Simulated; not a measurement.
# Au4In2Nd2, PBE: a self-consistent calculation at fixed positions

Program: an electronic-structure code (development build), plane waves with its own PAW datasets. The cell is strained, with displaced atoms. It was generated, and needn't be a real material.

## Input

Lengths are in Å, energies in eV and positions fractional. Keys for the starting density, mixing and convergence are left out.

```yaml
crystal:
  lattice:
    - [-3.442655, 0.013154, 3.500169]
    - [3.444811, -0.057723, 3.502325]
    - [-0.070878, 6.836484, -0.044569]
  atoms:
    - { symbol: Au, position: [0.98327, 0.553991, 0.237534] }
    - { symbol: Au, position: [0.528211, 0.036669, 0.75187] }
    - { symbol: Au, position: [0.009488, 0.475519, 0.746491] }
    - { symbol: Au, position: [0.529847, 0.002775, 0.262188] }
    - { symbol: In, position: [0.019973, 0.99903, 0.960435] }
    - { symbol: In, position: [0.525713, 0.4875, 0.481422] }
    - { symbol: Nd, position: [0.974301, 0.992071, 0.507362], spin: 3.0 }
    - { symbol: Nd, position: [0.517654, 0.465154, 0.022711], spin: -3.0 }
kpoints:
  mp_grid: { grid: [4, 4, 3], shift: [0.0, 0.5, 0.0] }
magnetization:
  spin_polarized: true
scf:
  occupations: { method: fermi_dirac }
hamiltonian:
  pseudopotentials: { kind: paw }
  xc: pbe
basis:
  ecutwfc: 420
```

## Result

- Free energy: -78458.4912 eV per cell, -9807.3114 eV per atom (its zero depends on the PAW datasets)
- Energy extrapolated to zero smearing: -78458.3520 eV per cell
- Valence electrons: 130
- k-points at the start of the run: 24
- Spin: collinear
- Total spin moment of the cell: about 0.0 μB

Electrons near each atom are the smooth valence density's integral over a sphere (radii in Å: Au 1.40, In 1.40, Nd 1.40). The spheres may overlap, only waves up to 11 Å⁻¹ are summed, and the values aren't ionic charges. The spin moments are the program's own, from other spheres that don't overlap.

| Atom | Electrons | Spin moment, μB |
|---|---|---|
| Au 1 | 17.99 | 0.00 |
| Au 2 | 18.00 | 0.00 |
| Au 3 | 17.96 | 0.00 |
| Au 4 | 17.99 | 0.00 |
| In 5 | 11.55 | 0.01 |
| In 6 | 11.55 | -0.01 |
| Nd 7 | 11.77 | 3.12 |
| Nd 8 | 11.74 | -3.13 |

Long-wave Fourier components of the smooth valence density, as the integral over the cell of the density times exp(-iG·r), in electrons:

| h k l | d, Å | Re | Im |
|---|---|---|---|
| 0 0 1 | 6.835 | -0.53 | 0.45 |
| 0 1 0 | 4.911 | 0.93 | -3.51 |
| 1 0 0 | 4.909 | 0.40 | 9.56 |
| 0 1 -1 | 4.034 | -10.4 | -5.20 |
| 1 0 1 | 3.998 | 5.41 | 1.93 |
| 1 0 -1 | 3.976 | -0.61 | -8.14 |
| 0 1 1 | 3.944 | 8.78 | 2.80 |
| 1 1 0 | 3.501 | -18.7 | 10.6 |
| 1 -1 0 | 3.443 | -19.1 | -6.09 |
| 0 0 2 | 3.417 | -21.3 | 2.75 |
| 1 1 -1 | 3.132 | -1.85 | -1.61 |
| 1 -1 1 | 3.101 | -5.63 | -3.47 |
| 1 1 1 | 3.100 | 1.74 | -0.12 |
| 1 -1 -1 | 3.050 | 5.08 | -1.98 |

This state isn't known to be the ground state. An open f shell has many self-consistent states, and a run often ends in a higher one.
